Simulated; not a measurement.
# Sr2Pd3O4Br2, r2SCAN: a self-consistent calculation at fixed positions

Program: an electronic-structure code (development build), plane waves with its own PAW datasets. The cell is a known structure type with other elements put in, then strained and with its atoms displaced. It was generated, and needn't be a real material.

## Input

Lengths are in Å, energies in eV and positions fractional. Keys for the starting density, mixing and convergence are left out.

```yaml
crystal:
  lattice:
    - [-0.020734, 5.546112, 0.000938]
    - [5.55282, -0.020734, -0.008516]
    - [2.776365, 2.761552, -6.716746]
  atoms:
    - { symbol: Sr, position: [0.36585, 0.366685, 0.271883] }
    - { symbol: Sr, position: [0.609227, 0.630982, 0.732371] }
    - { symbol: Pd, position: [0.508382, 0.991459, 0.005021] }
    - { symbol: Pd, position: [0.99809, 0.49498, 0.014837] }
    - { symbol: Pd, position: [0.987402, 0.008002, 0.999317] }
    - { symbol: O, position: [0.256477, 0.26505, 0.986546] }
    - { symbol: O, position: [0.251874, 0.738304, 0.008871] }
    - { symbol: O, position: [0.756743, 0.736989, 0.001283] }
    - { symbol: O, position: [0.745721, 0.257129, 0.001629] }
    - { symbol: Br, position: [0.740018, 0.260039, 0.498833] }
    - { symbol: Br, position: [0.261805, 0.750708, 0.483646] }
kpoints:
  mp_grid: { grid: [4, 4, 3], shift: [0.5, 0.5, 0.5] }
magnetization:
  spin_polarized: false
scf:
  occupations: { method: fermi_dirac }
  lower_state_search: "off"
hamiltonian:
  pseudopotentials: { kind: paw }
  xc: r2scan
basis:
  ecutwfc: 500
```

## Result

- Free energy: -35931.6825 eV per cell, -3266.5166 eV per atom (its zero depends on the PAW datasets)
- Energy extrapolated to zero smearing: -35931.6186 eV per cell
- Valence electrons: 112
- k-points at the start of the run: 24
- Spin: not polarised

Electrons near each atom are the smooth valence density's integral over a sphere (radii in Å: Sr 1.40, Pd 1.40, O 0.95, Br 1.40). The spheres may overlap, only waves up to 11 Å⁻¹ are summed, and the values aren't ionic charges.

| Atom | Electrons |
|---|---|
| Sr 1 | 8.01 |
| Sr 2 | 8.01 |
| Pd 3 | 17.78 |
| Pd 4 | 18.08 |
| Pd 5 | 17.79 |
| O 6 | 5.77 |
| O 7 | 5.78 |
| O 8 | 5.82 |
| O 9 | 5.81 |
| Br 10 | 6.16 |
| Br 11 | 6.16 |

Long-wave Fourier components of the smooth valence density, as its integral over the cell times exp(-iG·r), in electrons:

| h k l | d, Å | Re | Im |
|---|---|---|---|
| 0 0 1 | 6.713 | 57.8 | -2.52 |
| 0 1 1 | 5.137 | 5.87 | 0.65 |
| 1 0 0 | 5.127 | 3.89 | 1.35 |
| 0 1 0 | 5.126 | 3.56 | -0.49 |
| 1 0 1 | 5.125 | 6.87 | 0.75 |
| 1 -1 0 | 3.939 | -10.3 | 3.85 |
| 1 1 1 | 3.909 | -10.3 | 2.28 |
| 0 1 2 | 3.490 | 20.9 | 1.10 |
| 1 0 -1 | 3.483 | 21.4 | 3.30 |
| 1 0 2 | 3.482 | 22.4 | 0.93 |
| 0 1 -1 | 3.479 | 19.3 | -0.98 |
| 1 -1 -1 | 3.401 | -6.17 | 0.40 |
| 1 -1 1 | 3.394 | -7.41 | 5.76 |
| 1 1 2 | 3.381 | -7.70 | 2.70 |

This state isn't known to be the ground state.
